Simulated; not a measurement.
# Cu2Se4, a composed functional: a self-consistent calculation at fixed positions

Program: an electronic-structure code (development build), plane waves with its own PAW datasets. The cell matches entry 9009853 of the Crystallography Open Database, at 1.023 times its volume per atom.

## Input

Lengths are in Å, energies in eV and positions fractional. Keys for the starting density, mixing and convergence are left out.

```yaml
crystal:
  lattice:
    - [5.04234177, 0.0, 0.0]
    - [0.0, 6.22812324, 0.0]
    - [0.0, 0.0, 3.76790374]
  atoms:
    - { symbol: Cu, position: [0.0, 0.0, 0.0], spin: 1.0 }
    - { symbol: Cu, position: [0.5, 0.5, 0.5], spin: 1.0 }
    - { symbol: Se, position: [0.184, 0.385, 0.0] }
    - { symbol: Se, position: [0.816, 0.615, 0.0] }
    - { symbol: Se, position: [0.684, 0.115, 0.5] }
    - { symbol: Se, position: [0.316, 0.885, 0.5] }
kpoints:
  mp_grid: { grid: [2, 2, 3], shift: [0, 0, 0] }
magnetization:
  spin_polarized: true
scf:
  occupations: { method: fermi_dirac }
hamiltonian:
  pseudopotentials: { kind: paw }
  xc:
    exchange: hjs_pbesol
    correlation: pbesol
    exx: { coeff: 0.296, omega: 0.232 }
basis:
  ecutwfc: 420
```

## Result

The hybrid ran on the mesh above. Its free energy and density were then corrected to a 4×3×5 mesh, by adding the change that a PBEsol run showed between the two meshes.

- Free energy: -34964.2376 eV per cell, -5827.3729 eV per atom (its zero depends on the PAW datasets)
- Valence electrons: 102
- k-points at the start of the run: 8
- Spin: collinear, with every site's spin moment under 0.01 μB

Electrons near each atom are the smooth valence density's integral over a sphere (radii in Å: Cu 1.40, Se 1.40). The spheres may overlap, only waves up to 11 Å⁻¹ are summed, and the values aren't ionic charges.

| Atom | Electrons |
|---|---|
| Cu 1 | 18.54 |
| Cu 2 | 18.54 |
| Se 3 | 15.01 |
| Se 4 | 15.01 |
| Se 5 | 15.01 |
| Se 6 | 15.01 |

Long-wave Fourier components of the smooth valence density, as its integral over the cell times exp(-iG·r), in electrons:

| h k l | d, Å | Re | Im |
|---|---|---|---|
| 1 1 0 | 3.919 | 17.1 | 0.00 |
| 1 -1 0 | 3.919 | 17.1 | 0.00 |
| 0 1 1 | 3.224 | -3.74 | 0.00 |
| 0 1 -1 | 3.224 | -3.74 | 0.00 |
| 0 2 0 | 3.114 | 35.3 | 0.00 |
| 1 0 1 | 3.018 | 46.7 | 0.00 |
| 1 0 -1 | 3.018 | 46.7 | 0.00 |
| 1 1 1 | 2.716 | -24.4 | 0.00 |
| 1 1 -1 | 2.716 | -24.4 | 0.00 |
| 1 -1 1 | 2.716 | 24.4 | 0.00 |
| 1 -1 -1 | 2.716 | 24.4 | 0.00 |
| 1 2 0 | 2.650 | 36.2 | 0.00 |
| 1 -2 0 | 2.650 | -36.2 | 0.00 |
| 2 0 0 | 2.521 | 0.71 | 0.00 |

This state isn't known to be the ground state.
